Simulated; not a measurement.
# LuKS2Se, a composed functional: a self-consistent calculation at fixed positions

Program: an electronic-structure code (development build), plane waves with its own PAW datasets. The cell is a crystal's, with a point defect. It was generated, and needn't be a real material.

## Input

Lengths are in Å, energies in eV and positions fractional. Keys for the starting density, mixing and convergence are left out.

```yaml
crystal:
  lattice:
    - [4.183056, 0.020401, 0.002317]
    - [-2.073861, 3.593996, -0.010067]
    - [-2.081361, 1.172208, 8.07648]
  atoms:
    - { symbol: Lu, position: [0.490226, 0.508466, 0.501359] }
    - { symbol: K, position: [0.996616, 0.002652, 0.994928] }
    - { symbol: S, position: [0.229154, 0.775832, 0.701605] }
    - { symbol: S, position: [0.75931, 0.240814, 0.298577] }
    - { symbol: Se, position: [0.9732, 0.220947, 0.671263] }
kpoints:
  mp_grid: { grid: [5, 5, 3], shift: [0.0, 0.5, 0.5] }
magnetization:
  spin_polarized: false
scf:
  occupations: { method: fermi_dirac }
  lower_state_search: "off"
hamiltonian:
  pseudopotentials: { kind: paw }
  xc:
    exchange: { pbe: { weight: 1.0, kappa: 0.719, mu: 0.2663 } }
    correlation: pbesol
basis:
  ecutwfc: 420
```

## Result

- Free energy: -23681.0638 eV per cell, -4736.2128 eV per atom (its zero depends on the PAW datasets)
- Energy extrapolated to zero smearing: -23681.0474 eV per cell
- Valence electrons: 62
- k-points at the start of the run: 38
- Spin: not polarised

Electrons near each atom are the smooth valence density's integral over a sphere (radii in Å: Lu 1.40, K 1.40, S 1.32, Se 1.40). The spheres may overlap, only waves up to 11 Å⁻¹ are summed, and the values aren't ionic charges.

| Atom | Electrons |
|---|---|
| Lu 1 | 22.94 |
| K 2 | 7.91 |
| S 3 | 5.71 |
| S 4 | 5.28 |
| Se 5 | 15.73 |

Long-wave Fourier components of the smooth valence density, as its integral over the cell times exp(-iG·r), in electrons:

| h k l | d, Å | Re | Im |
|---|---|---|---|
| 0 0 1 | 8.081 | -25.7 | 13.5 |
| 0 0 2 | 4.040 | 12.5 | -10.5 |
| 1 0 0 | 3.592 | -0.34 | 1.09 |
| 0 1 0 | 3.567 | -9.92 | -11.1 |
| 1 -1 -1 | 3.562 | -1.55 | -8.19 |
| 1 0 -1 | 3.482 | 13.9 | -10.3 |
| 1 -1 0 | 3.457 | 17.8 | 13.6 |
| 0 1 1 | 3.450 | 27.0 | 6.81 |
| 1 0 1 | 3.114 | 21.1 | 10.2 |
| 0 1 -1 | 3.104 | 17.3 | 2.19 |
| 1 -1 -2 | 3.092 | 18.3 | -3.34 |
| 1 0 -2 | 2.909 | -16.7 | 6.31 |
| 1 -1 1 | 2.896 | -19.0 | -6.11 |
| 0 1 2 | 2.886 | -19.4 | 5.47 |

This state isn't known to be the ground state.
